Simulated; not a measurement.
# DyBe5, LDA: a self-consistent calculation at fixed positions

Program: an electronic-structure code (development build), plane waves with its own PAW datasets. The cell is a known structure type with other elements put in, then strained and with its atoms displaced. It was generated, and needn't be a real material.

## Input

Lengths are in Å, energies in eV and positions fractional. Keys for the starting density, mixing and convergence are left out.

```yaml
crystal:
  lattice:
    - [2.450337, 4.245722, -0.00331]
    - [-2.452471, 4.246954, -0.002274]
    - [-0.000804, -0.002502, 3.774571]
  atoms:
    - { symbol: Dy, position: [0.993119, 0.996289, 0.017509] }
    - { symbol: Be, position: [0.488062, 0.492501, 0.491434] }
    - { symbol: Be, position: [0.495362, 0.987114, 0.482139] }
    - { symbol: Be, position: [0.01206, 0.50184, 0.501411] }
    - { symbol: Be, position: [0.336988, 0.330453, 0.002713] }
    - { symbol: Be, position: [0.66392, 0.678745, 0.987572] }
kpoints:
  mp_grid: { grid: [4, 4, 5], shift: [0.0, 0.0, 0.0] }
magnetization:
  spin_polarized: true
  magnetic_field: -310.1
scf:
  occupations: { method: fermi_dirac }
hamiltonian:
  pseudopotentials: { kind: paw }
  xc: lda
basis:
  ecutwfc: 420
```

## Result

- Free energy: -10831.3949 eV per cell, -1805.2325 eV per atom (its zero depends on the PAW datasets)
- Energy extrapolated to zero smearing: -10831.1957 eV per cell
- Valence electrons: 30
- k-points at the start of the run: 42
- Spin: collinear
- Total spin moment of the cell: about -5.1 μB

Electrons near each atom are the smooth valence density's integral over a sphere (radii in Å: Dy 1.40, Be 1.31). The spheres may overlap, only waves up to 11 Å⁻¹ are summed, and the values aren't ionic charges. The spin moments are the program's own, from other spheres that don't overlap.

| Atom | Electrons | Spin moment, μB |
|---|---|---|
| Dy 1 | 17.86 | -4.82 |
| Be 2 | 1.85 | -0.01 |
| Be 3 | 1.87 | -0.01 |
| Be 4 | 1.85 | -0.01 |
| Be 5 | 1.89 | -0.01 |
| Be 6 | 1.85 | -0.01 |

Long-wave Fourier components of the smooth valence density, as its integral over the cell times exp(-iG·r), in electrons:

| h k l | d, Å | Re | Im |
|---|---|---|---|
| 0 1 0 | 4.247 | 13.2 | 0.46 |
| 1 1 0 | 4.246 | 13.1 | 1.21 |
| 1 0 0 | 4.245 | 13.1 | 0.45 |
| 0 0 1 | 3.775 | 13.4 | -1.70 |
| 1 1 -1 | 2.823 | 11.7 | 2.06 |
| 1 0 -1 | 2.822 | 11.9 | 1.84 |
| 0 1 -1 | 2.822 | 12.0 | 1.62 |
| 0 1 1 | 2.821 | 11.9 | -1.11 |
| 1 0 1 | 2.819 | 11.9 | -0.61 |
| 1 1 1 | 2.819 | 12.0 | -0.54 |
| 1 2 0 | 2.452 | 10.8 | 0.75 |
| 1 -1 0 | 2.451 | 10.8 | 0.29 |
| 2 1 0 | 2.451 | 10.8 | 1.15 |
| 0 2 0 | 2.123 | 9.36 | 0.47 |

This state isn't known to be the ground state. An open f shell has many self-consistent states, and a run often ends in a higher one.
